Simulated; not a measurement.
# LiCs2F6Ga, PBE: a self-consistent calculation at fixed positions

Program: an electronic-structure code (development build), plane waves with its own PAW datasets. The cell is strained, with displaced atoms. It was generated, and needn't be a real material.

## Input

Lengths are in Å, energies in eV and positions fractional. Keys for the starting density, mixing and convergence are left out.

```yaml
crystal:
  lattice:
    - [3.053562, 5.426589, -0.170157]
    - [-3.061712, 5.431295, -0.162984]
    - [-0.005837, -0.156543, 5.131915]
  atoms:
    - { symbol: Li, position: [0.989444, 0.988082, 0.486881] }
    - { symbol: Cs, position: [0.331096, 0.342955, 0.284895] }
    - { symbol: Cs, position: [0.666862, 0.661322, 0.71132] }
    - { symbol: F, position: [0.117863, 0.160752, 0.777412] }
    - { symbol: F, position: [0.684192, 0.157833, 0.761584] }
    - { symbol: F, position: [0.138818, 0.701512, 0.752512] }
    - { symbol: F, position: [0.273606, 0.885794, 0.243567] }
    - { symbol: F, position: [0.870257, 0.868243, 0.250822] }
    - { symbol: F, position: [0.864024, 0.291419, 0.228782] }
    - { symbol: Ga, position: [0.989336, 0.005075, 0.001383] }
kpoints:
  mp_grid: { grid: [4, 4, 4], shift: [0.0, 0.5, 0.0] }
magnetization:
  spin_polarized: false
scf:
  occupations: { method: fermi_dirac }
  lower_state_search: "off"
hamiltonian:
  pseudopotentials: { kind: paw }
  xc: pbe
basis:
  ecutwfc: 420
```

## Result

- Free energy: -20190.5037 eV per cell, -2019.0504 eV per atom (its zero depends on the PAW datasets)
- Energy extrapolated to zero smearing: -20190.5037 eV per cell
- Valence electrons: 76
- k-points at the start of the run: 32
- Spin: not polarised

Electrons near each atom are the smooth valence density's integral over a sphere (radii in Å: Li 1.40, Cs 1.40, F 0.96, Ga 1.40). The spheres may overlap, only waves up to 11 Å⁻¹ are summed, and the values aren't ionic charges.

| Atom | Electrons |
|---|---|
| Li 1 | 3.97 |
| Cs 2 | 6.71 |
| Cs 3 | 6.70 |
| F 4 | 6.70 |
| F 5 | 6.69 |
| F 6 | 6.69 |
| F 7 | 6.72 |
| F 8 | 6.74 |
| F 9 | 6.72 |
| Ga 10 | 12.77 |

Long-wave Fourier components of the smooth valence density, as its integral over the cell times exp(-iG·r), in electrons:

| h k l | d, Å | Re | Im |
|---|---|---|---|
| 1 1 0 | 5.421 | 20.5 | 0.89 |
| 0 1 0 | 5.330 | 19.7 | -2.12 |
| 1 0 0 | 5.323 | 21.7 | 0.62 |
| 0 0 1 | 5.125 | 8.68 | -0.36 |
| 1 1 -1 | 3.843 | 10.2 | -0.34 |
| 1 0 -1 | 3.752 | 11.1 | 2.04 |
| 0 1 -1 | 3.747 | 9.63 | 0.21 |
| 0 1 1 | 3.644 | 9.51 | -4.94 |
| 1 0 1 | 3.634 | 8.72 | -1.20 |
| 1 1 1 | 3.615 | 8.12 | -2.34 |
| 1 2 0 | 3.114 | 8.00 | -0.25 |
| 2 1 0 | 3.109 | 8.96 | 0.13 |
| 1 -1 0 | 3.058 | 8.13 | 0.04 |
| 2 1 -1 | 2.724 | 3.14 | 0.46 |

This state isn't known to be the ground state.
